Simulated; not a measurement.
# Sr2Tl2F, r2SCAN: a self-consistent calculation at fixed positions

Program: an electronic-structure code (development build), plane waves with its own PAW datasets. The cell is a crystal's, with a point defect. It was generated, and needn't be a real material.

## Input

Lengths are in Å, energies in eV and positions fractional. Keys for the starting density, mixing and convergence are left out.

```yaml
crystal:
  lattice:
    - [4.114783, -0.034315, -4.133153]
    - [-0.029726, 4.143775, 0.004589]
    - [4.311307, -0.025137, 4.329677]
  atoms:
    - { symbol: Sr, position: [0.015738, 0.980208, 0.999561] }
    - { symbol: Sr, position: [0.529427, 0.045588, 0.465083] }
    - { symbol: Tl, position: [0.002755, 0.518539, 0.460154] }
    - { symbol: Tl, position: [0.466248, 0.482202, 0.029816] }
    - { symbol: F, position: [0.823997, 0.565608, 0.771441] }
kpoints:
  mp_grid: { grid: [3, 4, 3], shift: [0.5, 0.0, 0.5] }
magnetization:
  spin_polarized: false
scf:
  occupations: { method: fermi_dirac, width: 0.0124 }
  lower_state_search: "off"
hamiltonian:
  pseudopotentials: { kind: paw }
  xc: r2scan
basis:
  ecutwfc: 500
```

## Result

- Free energy: -30839.5803 eV per cell, -6167.9161 eV per atom (its zero depends on the PAW datasets)
- Energy extrapolated to zero smearing: -30839.5790 eV per cell
- Valence electrons: 53
- k-points at the start of the run: 19
- Spin: not polarised

Electrons near each atom are the smooth valence density's integral over a sphere (radii in Å: Sr 1.40, Tl 1.40, F 0.96). The spheres may overlap, only waves up to 11 Å⁻¹ are summed, and the values aren't ionic charges.

| Atom | Electrons |
|---|---|
| Sr 1 | 8.00 |
| Sr 2 | 7.99 |
| Tl 3 | 11.35 |
| Tl 4 | 11.31 |
| F 5 | 6.73 |

Long-wave Fourier components of the smooth valence density, as its integral over the cell times exp(-iG·r), in electrons:

| h k l | d, Å | Re | Im |
|---|---|---|---|
| 0 0 1 | 6.110 | 1.25 | -0.01 |
| 1 0 0 | 5.832 | 3.24 | 4.00 |
| 1 0 -1 | 4.228 | 0.28 | -6.25 |
| 1 0 1 | 4.209 | -10.7 | 0.78 |
| 0 1 0 | 4.144 | -11.6 | 1.56 |
| 0 1 -1 | 3.443 | 2.06 | 3.65 |
| 0 1 1 | 3.416 | -3.06 | -2.25 |
| 1 -1 0 | 3.397 | -0.41 | -7.46 |
| 1 1 0 | 3.359 | -4.17 | 2.34 |
| 0 0 2 | 3.055 | 16.3 | 4.47 |
| 1 -1 1 | 2.974 | 27.2 | 1.16 |
| 1 -1 -1 | 2.963 | 16.7 | -1.18 |
| 1 1 -1 | 2.955 | 16.2 | 1.77 |
| 1 1 1 | 2.932 | 24.8 | -3.88 |

This state isn't known to be the ground state.
